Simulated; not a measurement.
# GaHSnCa, a composed functional: a self-consistent calculation at fixed positions

Program: an electronic-structure code (development build), plane waves with its own PAW datasets. The cell is a known structure type with other elements put in, at an estimated volume. It was generated, and needn't be a real material.

## Input

Lengths are in Å, energies in eV and positions fractional. Keys for the starting density, mixing and convergence are left out.

```yaml
crystal:
  lattice:
    - [2.136292, 3.700161, 0.0]
    - [-2.136292, 3.700161, 0.0]
    - [0.0, 0.0, 4.940197]
  atoms:
    - { symbol: Ga, position: [0.6667, 0.6666, 0.5652] }
    - { symbol: H, position: [0.6667, 0.6666, 0.9293] }
    - { symbol: Sn, position: [0.3333, 0.3334, 0.4243] }
    - { symbol: Ca, position: [0.0, 0.0, 0.0] }
kpoints:
  mp_grid: { grid: [5, 5, 4], shift: [0.0, 0.0, 0.0] }
magnetization:
  spin_polarized: false
scf:
  occupations: { method: fermi_dirac, width: 0.0241 }
  lower_state_search: "off"
hamiltonian:
  pseudopotentials: { kind: paw }
  xc: { exchange: r2scan, correlation: pbesol }
basis:
  ecutwfc: 500
```

## Result

- Free energy: -11686.2677 eV per cell, -2921.5669 eV per atom (its zero depends on the PAW datasets)
- Energy extrapolated to zero smearing: -11686.2677 eV per cell
- Valence electrons: 38
- k-points at the start of the run: 33
- Spin: not polarised

Electrons near each atom are the smooth valence density's integral over a sphere (radii in Å: Ga 1.40, H 0.66, Sn 1.40, Ca 1.40). The spheres may overlap, only waves up to 11 Å⁻¹ are summed, and the values aren't ionic charges.

| Atom | Electrons |
|---|---|
| Ga 1 | 12.30 |
| H 2 | 0.67 |
| Sn 3 | 12.56 |
| Ca 4 | 8.36 |

Long-wave Fourier components of the smooth valence density, as its integral over the cell times exp(-iG·r), in electrons:

| h k l | d, Å | Re | Im |
|---|---|---|---|
| 0 0 1 | 4.940 | -11.8 | -0.35 |
| 0 1 0 | 3.700 | -3.87 | 1.05 |
| 1 0 0 | 3.700 | -3.86 | 1.05 |
| 1 1 0 | 3.700 | -3.86 | -1.05 |
| 0 1 1 | 2.962 | 6.28 | -0.48 |
| 0 1 -1 | 2.962 | 19.5 | -0.32 |
| 1 0 1 | 2.962 | 6.28 | -0.48 |
| 1 0 -1 | 2.962 | 19.5 | -0.32 |
| 1 1 1 | 2.962 | 19.5 | 0.32 |
| 1 1 -1 | 2.962 | 6.28 | 0.48 |
| 0 0 2 | 2.470 | 14.6 | -0.01 |
| 1 -1 0 | 2.136 | 17.3 | 0.00 |
| 1 2 0 | 2.136 | 17.3 | 0.00 |
| 2 1 0 | 2.136 | 17.3 | 0.00 |

This state isn't known to be the ground state.
